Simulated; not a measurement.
# Bi4La2Au2, HSE06: a self-consistent calculation at fixed positions

Program: an electronic-structure code (development build), plane waves with its own PAW datasets. The cell is strained, with displaced atoms. It was generated, and needn't be a real material.

## Input

Lengths are in Å, energies in eV and positions fractional. Keys for the starting density, mixing and convergence are left out.

```yaml
crystal:
  lattice:
    - [4.502238, -0.000471, -6.8e-05]
    - [-0.000471, 4.501445, 0.000275]
    - [-0.000147, 0.000591, 9.677074]
  atoms:
    - { symbol: Bi, position: [0.227865, 0.245111, 0.823132] }
    - { symbol: Bi, position: [0.742821, 0.74317, 0.180618] }
    - { symbol: La, position: [0.759207, 0.760777, 0.767213] }
    - { symbol: La, position: [0.244256, 0.231642, 0.234492] }
    - { symbol: Bi, position: [0.744483, 0.249956, 0.505049] }
    - { symbol: Bi, position: [0.24682, 0.754506, 0.502141] }
    - { symbol: Au, position: [0.756582, 0.256904, 0.998793] }
    - { symbol: Au, position: [0.241809, 0.753647, 0.99928] }
kpoints:
  mp_grid: { grid: [3, 3, 1], shift: [0, 0, 0] }
magnetization:
  spin_polarized: false
scf:
  occupations: { method: fermi_dirac }
hamiltonian:
  pseudopotentials: { kind: paw }
  xc: hse06
basis:
  ecutwfc: 420
```

## Result

The hybrid ran on the mesh above. Its free energy and density were then corrected to a 4×4×2 mesh, by adding the change that a PBE run showed between the two meshes.

- Free energy: -88419.6810 eV per cell, -11052.4601 eV per atom (its zero depends on the PAW datasets)
- Valence electrons: 120
- k-points at the start of the run: 5
- Spin: not polarised

Electrons near each atom are the smooth valence density's integral over a sphere (radii in Å: Bi 1.40, La 1.40, Au 1.40). The spheres may overlap, only waves up to 11 Å⁻¹ are summed, and the values aren't ionic charges.

| Atom | Electrons |
|---|---|
| Bi 1 | 13.09 |
| Bi 2 | 13.06 |
| La 3 | 8.28 |
| La 4 | 8.26 |
| Bi 5 | 12.92 |
| Bi 6 | 12.92 |
| Au 7 | 18.06 |
| Au 8 | 18.05 |

Long-wave Fourier components of the smooth valence density, as its integral over the cell times exp(-iG·r), in electrons:

| h k l | d, Å | Re | Im |
|---|---|---|---|
| 0 0 1 | 9.677 | 22.3 | 0.70 |
| 0 0 2 | 4.838 | 25.8 | -0.16 |
| 1 0 0 | 4.502 | 2.92 | 0.10 |
| 0 1 0 | 4.501 | 1.11 | 0.04 |
| 1 0 -1 | 4.082 | -4.28 | -1.95 |
| 1 0 1 | 4.082 | 8.27 | 1.75 |
| 0 1 1 | 4.082 | 6.35 | 0.25 |
| 0 1 -1 | 4.081 | -7.39 | -0.54 |
| 1 0 -2 | 3.296 | -11.7 | -1.67 |
| 1 0 2 | 3.296 | 11.9 | 0.96 |
| 0 1 2 | 3.296 | 10.6 | 0.15 |
| 0 1 -2 | 3.296 | -12.2 | -0.74 |
| 0 0 3 | 3.226 | -11.3 | 2.23 |
| 1 -1 0 | 3.184 | -16.1 | -1.02 |

This state isn't known to be the ground state.
